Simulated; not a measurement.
# Ta2Se6Fe2, a composed functional: a self-consistent calculation at fixed positions

Program: an electronic-structure code (development build), plane waves with its own PAW datasets. The cell is a known structure type with other elements put in, then strained and with its atoms displaced. It was generated, and needn't be a real material.

## Input

Lengths are in Å, energies in eV and positions fractional. Keys for the starting density, mixing and convergence are left out.

```yaml
crystal:
  lattice:
    - [6.894035, -0.053576, 0.02784]
    - [-0.02622, 3.410822, -0.015587]
    - [-3.009002, -0.01682, 8.768918]
  atoms:
    - { symbol: Ta, position: [0.330017, 0.350783, 0.29723] }
    - { symbol: Ta, position: [0.675325, 0.826059, 0.697061] }
    - { symbol: Se, position: [0.950993, 0.328558, 0.189225] }
    - { symbol: Se, position: [0.050966, 0.855092, 0.806783] }
    - { symbol: Se, position: [0.471158, 0.844798, 0.158593] }
    - { symbol: Se, position: [0.511662, 0.364913, 0.843318] }
    - { symbol: Se, position: [0.708851, 0.390061, 0.502316] }
    - { symbol: Se, position: [0.278411, 0.870286, 0.507435] }
    - { symbol: Fe, position: [0.121406, 0.850661, 0.087788] }
    - { symbol: Fe, position: [0.897139, 0.33459, 0.891551] }
kpoints:
  mp_grid: { grid: [3, 5, 2], shift: [0.0, 0.5, 0.0] }
magnetization:
  spin_polarized: false
scf:
  occupations: { method: fermi_dirac }
  lower_state_search: "off"
hamiltonian:
  pseudopotentials: { kind: paw }
  xc: { exchange: r2scan, correlation: pbesol }
basis:
  ecutwfc: 500
```

## Result

- Free energy: -61801.7671 eV per cell, -6180.1767 eV per atom (its zero depends on the PAW datasets)
- Energy extrapolated to zero smearing: -61801.6776 eV per cell
- Valence electrons: 154
- k-points at the start of the run: 16
- Spin: not polarised

Electrons near each atom are the smooth valence density's integral over a sphere (radii in Å: Ta 1.40, Se 1.40, Fe 1.40). The spheres may overlap, only waves up to 11 Å⁻¹ are summed, and the values aren't ionic charges.

| Atom | Electrons |
|---|---|
| Ta 1 | 11.31 |
| Ta 2 | 11.35 |
| Se 3 | 15.17 |
| Se 4 | 15.38 |
| Se 5 | 15.31 |
| Se 6 | 15.07 |
| Se 7 | 15.28 |
| Se 8 | 15.11 |
| Fe 9 | 16.09 |
| Fe 10 | 16.14 |

Long-wave Fourier components of the smooth valence density, as its integral over the cell times exp(-iG·r), in electrons:

| h k l | d, Å | Re | Im |
|---|---|---|---|
| 0 0 1 | 8.781 | 14.8 | 2.46 |
| 1 0 0 | 6.529 | 4.65 | -3.13 |
| 1 0 -1 | 6.295 | 45.0 | -4.66 |
| 1 0 1 | 4.582 | -0.77 | -0.61 |
| 0 0 2 | 4.390 | -9.44 | -1.36 |
| 1 0 -2 | 4.346 | 5.06 | -3.07 |
| 2 0 -1 | 3.442 | 30.8 | 0.72 |
| 0 1 0 | 3.410 | -0.51 | 0.85 |
| 2 0 0 | 3.264 | 15.6 | 0.30 |
| 1 0 2 | 3.199 | -6.53 | -0.13 |
| 0 1 -1 | 3.189 | 4.94 | -1.02 |
| 0 1 1 | 3.169 | -0.51 | -1.77 |
| 2 0 -2 | 3.147 | -21.0 | -10.3 |
| 1 0 -3 | 3.063 | 7.10 | 1.27 |

This state isn't known to be the ground state.
